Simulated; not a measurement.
# Sr2In2O8, a composed functional: a self-consistent calculation at fixed positions

Program: an electronic-structure code (development build), plane waves with its own PAW datasets. The cell is a known structure type with other elements put in, at an estimated volume. It was generated, and needn't be a real material.

## Input

Lengths are in Å, energies in eV and positions fractional. Keys for the starting density, mixing and convergence are left out.

```yaml
crystal:
  lattice:
    - [0.0, 5.611653, 0.0]
    - [5.611653, 0.0, 0.0]
    - [2.805826, 2.805826, -6.254215]
  atoms:
    - { symbol: Sr, position: [0.875, 0.625, 0.75] }
    - { symbol: Sr, position: [0.125, 0.375, 0.25] }
    - { symbol: In, position: [0.375, 0.125, 0.75] }
    - { symbol: In, position: [0.625, 0.875, 0.25] }
    - { symbol: O, position: [0.1579, 0.2806, 0.9134] }
    - { symbol: O, position: [0.7806, 0.9287, 0.4134] }
    - { symbol: O, position: [0.4287, 0.806, 0.9134] }
    - { symbol: O, position: [0.306, 0.6579, 0.4134] }
    - { symbol: O, position: [0.8421, 0.7194, 0.0866] }
    - { symbol: O, position: [0.2194, 0.0713, 0.5866] }
    - { symbol: O, position: [0.5713, 0.194, 0.0866] }
    - { symbol: O, position: [0.694, 0.3421, 0.5866] }
kpoints:
  mp_grid: { grid: [4, 4, 3], shift: [0.5, 0.5, 0.5] }
magnetization:
  spin_polarized: false
scf:
  occupations: { method: fermi_dirac }
  lower_state_search: "off"
hamiltonian:
  pseudopotentials: { kind: paw }
  xc: { exchange: rpw86, correlation: none }
basis:
  ecutwfc: 420
```

## Result

- Free energy: -22723.4448 eV per cell, -1893.6204 eV per atom (its zero depends on the PAW datasets)
- Energy extrapolated to zero smearing: -22723.1109 eV per cell
- Valence electrons: 94
- k-points at the start of the run: 24
- Spin: not polarised

Electrons near each atom are the smooth valence density's integral over a sphere (radii in Å: Sr 1.40, In 1.40, O 0.95). The spheres may overlap, only waves up to 11 Å⁻¹ are summed, and the values aren't ionic charges.

| Atom | Electrons |
|---|---|
| Sr 1 | 7.96 |
| Sr 2 | 7.96 |
| In 3 | 12.92 |
| In 4 | 12.92 |
| O 5 | 5.56 |
| O 6 | 5.56 |
| O 7 | 5.56 |
| O 8 | 5.56 |
| O 9 | 5.56 |
| O 10 | 5.56 |
| O 11 | 5.56 |
| O 12 | 5.56 |

Long-wave Fourier components of the smooth valence density, as its integral over the cell times exp(-iG·r), in electrons:

| h k l | d, Å | Re | Im |
|---|---|---|---|
| 0 1 1 | 5.120 | 9.89 | 0.00 |
| 1 0 1 | 5.120 | 9.89 | 0.00 |
| 0 1 0 | 5.120 | 9.89 | 0.00 |
| 1 0 0 | 5.120 | -9.89 | 0.00 |
| 1 1 2 | 3.351 | 27.7 | 0.00 |
| 1 1 0 | 3.351 | -27.7 | 0.00 |
| 1 -1 1 | 3.351 | 27.7 | 0.00 |
| 1 -1 -1 | 3.351 | -27.7 | 0.00 |
| 0 1 2 | 3.347 | -12.2 | 0.00 |
| 1 0 2 | 3.347 | 12.2 | 0.00 |
| 0 1 -1 | 3.347 | -12.2 | 0.00 |
| 1 0 -1 | 3.347 | -12.2 | 0.00 |
| 0 0 2 | 3.127 | -8.02 | 0.00 |
| 0 2 1 | 2.806 | 3.64 | 0.00 |

This state isn't known to be the ground state.
